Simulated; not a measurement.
# Fe2Cr4O8, PBE +U: a self-consistent calculation at fixed positions

Program: an electronic-structure code (development build), plane waves with its own PAW datasets. The cell is a known structure type with other elements put in, at an estimated volume. It was generated, and needn't be a real material.

## Input

Lengths are in Å, energies in eV and positions fractional. Keys for the starting density, mixing and convergence are left out.

```yaml
crystal:
  lattice:
    - [0.0, 4.14603112, 4.14603112]
    - [4.14603112, 0.0, 4.14603112]
    - [4.14603112, 4.14603112, 0.0]
  atoms:
    - { symbol: Fe, position: [0.125, 0.125, 0.125] }
    - { symbol: Fe, position: [0.875, 0.875, 0.875] }
    - { symbol: Cr, position: [0.5, 0.5, 0.5] }
    - { symbol: Cr, position: [0.0, 0.5, 0.5] }
    - { symbol: Cr, position: [0.5, 0.5, 0.0] }
    - { symbol: Cr, position: [0.5, 0.0, 0.5] }
    - { symbol: O, position: [0.2614, 0.2614, 0.2614] }
    - { symbol: O, position: [0.2842, 0.7386, 0.7386] }
    - { symbol: O, position: [0.2614, 0.2614, 0.7158] }
    - { symbol: O, position: [0.7386, 0.2842, 0.7386] }
    - { symbol: O, position: [0.7158, 0.2614, 0.2614] }
    - { symbol: O, position: [0.7386, 0.7386, 0.7386] }
    - { symbol: O, position: [0.2614, 0.7158, 0.2614] }
    - { symbol: O, position: [0.7386, 0.7386, 0.2842] }
kpoints:
  mp_grid: { grid: [4, 4, 4], shift: [0.0, 0.0, 0.0] }
magnetization:
  spin_polarized: true
scf:
  occupations: { method: gaussian, width: 0.035 }
hamiltonian:
  pseudopotentials: { kind: paw }
  xc: pbe
  hubbard:
    projectors: all-electron-ortho-atomic
    sites:
      - { species: Cr, l: d, u: 4.01, j: 0.5 }
      - { species: Fe, l: d, u: 3.85, j: 0.46 }
basis:
  ecutwfc: 420
```

## Result

- Free energy: -27006.1535 eV per cell, -1929.0110 eV per atom (its zero depends on the PAW datasets)
- Energy extrapolated to zero smearing: -27006.1535 eV per cell
- Valence electrons: 136
- k-points at the start of the run: 36 (the crystal's symmetry wasn't imposed)
- Spin: collinear
- Total spin moment of the cell: about 4.0 μB

Electrons near each atom are the smooth valence density's integral over a sphere (radii in Å: Fe 1.40, Cr 1.40, O 0.95). The spheres may overlap, only waves up to 11 Å⁻¹ are summed, and the values aren't ionic charges. The spin moments are the program's own, from other spheres that don't overlap.

| Atom | Electrons | Spin moment, μB |
|---|---|---|
| Fe 1 | 15.83 | -3.20 |
| Fe 2 | 15.83 | -3.20 |
| Cr 3 | 14.18 | 2.39 |
| Cr 4 | 14.18 | 2.39 |
| Cr 5 | 14.18 | 2.39 |
| Cr 6 | 14.18 | 2.39 |
| O 7 | 5.81 | -0.03 |
| O 8 | 5.81 | -0.03 |
| O 9 | 5.81 | -0.03 |
| O 10 | 5.81 | -0.03 |
| O 11 | 5.81 | -0.03 |
| O 12 | 5.81 | -0.03 |
| O 13 | 5.81 | -0.03 |
| O 14 | 5.81 | -0.03 |

Long-wave Fourier components of the smooth valence density, as its integral over the cell times exp(-iG·r), in electrons:

| h k l | d, Å | Re | Im |
|---|---|---|---|
| 0 0 1 | 4.787 | -8.49 | 0.00 |
| 0 1 0 | 4.787 | -8.49 | 0.00 |
| 1 0 0 | 4.787 | -8.49 | 0.00 |
| 1 1 1 | 4.787 | 8.49 | 0.00 |
| 0 1 -1 | 2.932 | 23.0 | 0.00 |
| 1 0 -1 | 2.932 | 23.1 | 0.00 |
| 1 1 2 | 2.932 | -23.1 | 0.00 |
| 1 2 1 | 2.932 | -23.1 | 0.00 |
| 1 -1 0 | 2.932 | 23.1 | 0.00 |
| 2 1 1 | 2.932 | -23.0 | 0.00 |
| 0 1 2 | 2.500 | -29.7 | 0.00 |
| 0 2 1 | 2.500 | -29.7 | 0.00 |
| 1 0 2 | 2.500 | -29.5 | 0.00 |
| 1 1 -1 | 2.500 | 29.5 | 0.00 |

This state isn't known to be the ground state.
